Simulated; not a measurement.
# Ru4Nb2, a composed functional: a self-consistent calculation at fixed positions

Program: an electronic-structure code (development build), plane waves with its own PAW datasets. The cell is a known structure type with other elements put in, at an estimated volume. It was generated, and needn't be a real material.

## Input

Lengths are in Å, energies in eV and positions fractional. Keys for the starting density, mixing and convergence are left out.

```yaml
crystal:
  lattice:
    - [0.0, 3.51371364, 3.51371364]
    - [3.51371364, 0.0, 3.51371364]
    - [3.51371364, 3.51371364, 0.0]
  atoms:
    - { symbol: Ru, position: [0.625, 0.625, 0.625] }
    - { symbol: Ru, position: [0.125, 0.625, 0.625] }
    - { symbol: Ru, position: [0.625, 0.625, 0.125] }
    - { symbol: Ru, position: [0.625, 0.125, 0.625] }
    - { symbol: Nb, position: [0.0, 0.0, 0.0] }
    - { symbol: Nb, position: [0.25, 0.25, 0.25] }
kpoints:
  mp_grid: { grid: [5, 5, 5], shift: [0.0, 0.0, 0.0] }
magnetization:
  spin_polarized: false
scf:
  occupations: { method: fermi_dirac, width: 0.0214 }
  lower_state_search: "off"
hamiltonian:
  pseudopotentials: { kind: paw }
  xc: { exchange: { slater: 0.37, pbe: 0.63 }, correlation: vwn5 }
basis:
  ecutwfc: 420
```

## Result

- Free energy: -32542.5206 eV per cell, -5423.7534 eV per atom (its zero depends on the PAW datasets)
- Energy extrapolated to zero smearing: -32542.5179 eV per cell
- Valence electrons: 90
- k-points at the start of the run: 10
- Spin: not polarised

Electrons near each atom are the smooth valence density's integral over a sphere (radii in Å: Ru 1.40, Nb 1.40). The spheres may overlap, only waves up to 11 Å⁻¹ are summed, and the values aren't ionic charges.

| Atom | Electrons |
|---|---|
| Ru 1 | 15.79 |
| Ru 2 | 15.79 |
| Ru 3 | 15.79 |
| Ru 4 | 15.79 |
| Nb 5 | 11.42 |
| Nb 6 | 11.42 |

Long-wave Fourier components of the smooth valence density, as its integral over the cell times exp(-iG·r), in electrons:

| h k l | d, Å | Re | Im |
|---|---|---|---|
| 0 0 1 | 4.057 | -8.07 | 8.07 |
| 0 1 0 | 4.057 | -8.07 | 8.07 |
| 1 0 0 | 4.057 | -8.07 | 8.07 |
| 1 1 1 | 4.057 | -8.07 | -8.07 |
| 0 1 -1 | 2.485 | 10.6 | 0.00 |
| 1 0 -1 | 2.485 | 10.6 | 0.00 |
| 1 1 2 | 2.485 | 10.6 | 0.00 |
| 1 -1 0 | 2.485 | 10.6 | 0.00 |
| 1 2 1 | 2.485 | 10.6 | 0.00 |
| 2 1 1 | 2.485 | 10.6 | 0.00 |
| 0 1 2 | 2.119 | 13.1 | 13.1 |
| 0 2 1 | 2.119 | 13.1 | 13.1 |
| 1 0 2 | 2.119 | 13.1 | 13.1 |
| 1 1 -1 | 2.119 | 13.1 | -13.1 |

This state isn't known to be the ground state.
